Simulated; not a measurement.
# Tl4Nd2Au2, r2SCAN: a self-consistent calculation at fixed positions

Program: an electronic-structure code (development build), plane waves with its own PAW datasets. The cell is a known structure type with other elements put in, at an estimated volume. It was generated, and needn't be a real material.

## Input

Lengths are in Å, energies in eV and positions fractional. Keys for the starting density, mixing and convergence are left out.

```yaml
crystal:
  lattice:
    - [4.52921566, 0.0, 0.0]
    - [0.0, 4.52921566, 0.0]
    - [0.0, 0.0, 9.66734626]
  atoms:
    - { symbol: Tl, position: [0.25, 0.25, 0.81824] }
    - { symbol: Tl, position: [0.75, 0.75, 0.18176] }
    - { symbol: Nd, position: [0.75, 0.75, 0.7625] }
    - { symbol: Nd, position: [0.25, 0.25, 0.2375] }
    - { symbol: Tl, position: [0.75, 0.25, 0.5] }
    - { symbol: Tl, position: [0.25, 0.75, 0.5] }
    - { symbol: Au, position: [0.75, 0.25, 0.0] }
    - { symbol: Au, position: [0.25, 0.75, 0.0] }
kpoints:
  mp_grid: { grid: [4, 4, 2], shift: [0.5, 0.5, 0.5] }
magnetization:
  spin_polarized: false
scf:
  occupations: { method: fermi_dirac }
  lower_state_search: standard
hamiltonian:
  pseudopotentials: { kind: paw }
  xc: r2scan
basis:
  ecutwfc: 500
```

## Result

- Free energy: -86849.0758 eV per cell, -10856.1345 eV per atom (its zero depends on the PAW datasets)
- Energy extrapolated to zero smearing: -86848.6732 eV per cell
- Valence electrons: 118
- k-points at the start of the run: 16 (the crystal's symmetry wasn't imposed)
- Spin: not polarised

Electrons near each atom are the smooth valence density's integral over a sphere (radii in Å: Tl 1.40, Nd 1.40, Au 1.40). The spheres may overlap, only waves up to 11 Å⁻¹ are summed, and the values aren't ionic charges.

| Atom | Electrons |
|---|---|
| Tl 1 | 11.46 |
| Tl 2 | 11.46 |
| Nd 3 | 11.51 |
| Nd 4 | 11.51 |
| Tl 5 | 11.34 |
| Tl 6 | 11.34 |
| Au 7 | 17.95 |
| Au 8 | 17.95 |

Long-wave Fourier components of the smooth valence density, as its integral over the cell times exp(-iG·r), in electrons:

| h k l | d, Å | Re | Im |
|---|---|---|---|
| 0 0 1 | 9.667 | 24.0 | 0.00 |
| 0 0 2 | 4.834 | 18.3 | 0.00 |
| 0 1 1 | 4.101 | -1.25 | 0.00 |
| 0 1 -1 | 4.101 | 1.25 | 0.00 |
| 1 0 1 | 4.101 | -1.26 | 0.00 |
| 1 0 -1 | 4.101 | 1.26 | 0.00 |
| 0 1 2 | 3.305 | 9.16 | 0.00 |
| 0 1 -2 | 3.305 | -9.16 | 0.00 |
| 1 0 2 | 3.305 | 9.17 | 0.00 |
| 1 0 -2 | 3.305 | -9.17 | 0.00 |
| 0 0 3 | 3.222 | -7.71 | 0.00 |
| 1 1 0 | 3.203 | 10.9 | 0.00 |
| 1 -1 0 | 3.203 | -10.9 | 0.00 |
| 1 1 1 | 3.040 | 2.94 | 0.00 |

This state isn't known to be the ground state.
